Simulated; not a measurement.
# AuCrS2, r2SCAN: a self-consistent calculation at fixed positions

Program: an electronic-structure code (development build), plane waves with its own PAW datasets. The cell is strained, with displaced atoms. It was generated, and needn't be a real material.

## Input

Lengths are in Å, energies in eV and positions fractional. Keys for the starting density, mixing and convergence are left out.

```yaml
crystal:
  lattice:
    - [1.692092, 2.92496, 0.002851]
    - [-1.690544, 2.924066, 0.002147]
    - [-1.689613, 0.980316, 6.945683]
  atoms:
    - { symbol: Au, position: [0.75013, 0.335309, 0.50836] }
    - { symbol: Cr, position: [0.339798, 0.349399, 0.991994] }
    - { symbol: S, position: [0.948481, 0.134274, 0.80945] }
    - { symbol: S, position: [0.729997, 0.55757, 0.199748] }
kpoints:
  mp_grid: { grid: [6, 6, 3], shift: [0.0, 0.5, 0.0] }
magnetization:
  spin_polarized: true
scf:
  occupations: { method: fermi_dirac, width: 0.0267 }
hamiltonian:
  pseudopotentials: { kind: paw }
  xc: r2scan
basis:
  ecutwfc: 500
```

## Result

- Free energy: -18360.0930 eV per cell, -4590.0232 eV per atom (its zero depends on the PAW datasets)
- Energy extrapolated to zero smearing: -18360.0930 eV per cell
- Valence electrons: 45
- k-points at the start of the run: 54
- Spin: collinear
- Total spin moment of the cell: about 3.0 μB

Electrons near each atom are the smooth valence density's integral over a sphere (radii in Å: Au 1.40, Cr 1.40, S 1.32). The spheres may overlap, only waves up to 11 Å⁻¹ are summed, and the values aren't ionic charges. The spin moments are the program's own, from other spheres that don't overlap.

| Atom | Electrons | Spin moment, μB |
|---|---|---|
| Au 1 | 18.22 | -0.01 |
| Cr 2 | 13.56 | 2.65 |
| S 3 | 5.89 | -0.03 |
| S 4 | 5.71 | -0.02 |

Long-wave Fourier components of the smooth valence density, as its integral over the cell times exp(-iG·r), in electrons:

| h k l | d, Å | Re | Im |
|---|---|---|---|
| 0 0 1 | 6.945 | -0.95 | 1.42 |
| 0 0 2 | 3.473 | 18.2 | -0.09 |
| 1 0 0 | 2.901 | -2.83 | 6.84 |
| 0 1 1 | 2.899 | 3.76 | 5.05 |
| 1 1 0 | 2.895 | 7.89 | -0.93 |
| 1 0 -1 | 2.819 | -5.41 | -19.7 |
| 0 1 0 | 2.818 | -11.5 | -17.7 |
| 1 1 1 | 2.817 | -13.4 | 15.6 |
| 1 0 1 | 2.554 | -2.85 | -14.5 |
| 0 1 2 | 2.553 | -8.24 | -12.8 |
| 1 1 -1 | 2.548 | -10.1 | 9.63 |
| 1 1 2 | 2.396 | 2.63 | 4.42 |
| 0 1 -1 | 2.395 | -2.36 | -0.63 |
| 1 0 -2 | 2.395 | -7.37 | 0.18 |

This state isn't known to be the ground state.
